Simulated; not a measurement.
# CaRhB6, HSE06: a self-consistent calculation at fixed positions

Program: an electronic-structure code (development build), plane waves with its own PAW datasets. The cell is a known structure type with other elements put in, at an estimated volume. It was generated, and needn't be a real material.

## Input

Lengths are in Å, energies in eV and positions fractional. Keys for the starting density, mixing and convergence are left out.

```yaml
crystal:
  lattice:
    - [2.426626, 4.203036, 0.0]
    - [-2.426626, 4.203036, 0.0]
    - [0.0, -2.802024, 4.369317]
  atoms:
    - { symbol: Ca, position: [0.5, 0.5, 0.5] }
    - { symbol: Rh, position: [0.0, 0.0, 0.0] }
    - { symbol: B, position: [0.2352, 0.8902, 0.7615] }
    - { symbol: B, position: [0.6361, 0.2352, 0.7615] }
    - { symbol: B, position: [0.8902, 0.6361, 0.7615] }
    - { symbol: B, position: [0.7648, 0.1098, 0.2385] }
    - { symbol: B, position: [0.3639, 0.7648, 0.2385] }
    - { symbol: B, position: [0.1098, 0.3639, 0.2385] }
kpoints:
  mp_grid: { grid: [3, 3, 3], shift: [0, 0, 0] }
magnetization:
  spin_polarized: false
scf:
  occupations: { method: fermi_dirac }
hamiltonian:
  pseudopotentials: { kind: paw }
  xc: hse06
basis:
  ecutwfc: 420
```

## Result

The hybrid ran on the mesh above. Its free energy and density were then corrected to a 5×5×4 mesh, by adding the change that a PBE run showed between the two meshes.

- Free energy: -9128.0947 eV per cell, -1141.0118 eV per atom (its zero depends on the PAW datasets)
- Valence electrons: 45
- k-points at the start of the run: 6
- Spin: not polarised

Electrons near each atom are the smooth valence density's integral over a sphere (radii in Å: Ca 1.40, Rh 1.40, B 1.15). The spheres may overlap, only waves up to 11 Å⁻¹ are summed, and the values aren't ionic charges.

| Atom | Electrons |
|---|---|
| Ca 1 | 10.51 |
| Rh 2 | 18.56 |
| B 3 | 2.98 |
| B 4 | 2.98 |
| B 5 | 2.98 |
| B 6 | 2.98 |
| B 7 | 2.98 |
| B 8 | 2.98 |

Long-wave Fourier components of the smooth valence density, as its integral over the cell times exp(-iG·r), in electrons:

| h k l | d, Å | Re | Im |
|---|---|---|---|
| 0 0 1 | 4.369 | 6.63 | 0.00 |
| 0 1 0 | 4.002 | 6.49 | 0.00 |
| 1 0 0 | 4.002 | 6.49 | 0.00 |
| 1 1 -1 | 4.002 | 6.49 | 0.00 |
| 0 1 -1 | 3.538 | 20.0 | 0.00 |
| 1 0 -1 | 3.538 | 19.9 | 0.00 |
| 1 1 0 | 3.538 | 20.0 | 0.00 |
| 1 1 -2 | 2.584 | 13.6 | 0.00 |
| 0 1 1 | 2.584 | 13.6 | 0.00 |
| 1 0 1 | 2.584 | 13.6 | 0.00 |
| 1 -1 0 | 2.427 | 11.1 | 0.00 |
| 1 2 -1 | 2.427 | 11.1 | 0.00 |
| 2 1 -1 | 2.427 | 11.1 | 0.00 |
| 0 1 -2 | 2.224 | 3.61 | 0.00 |

This state isn't known to be the ground state.
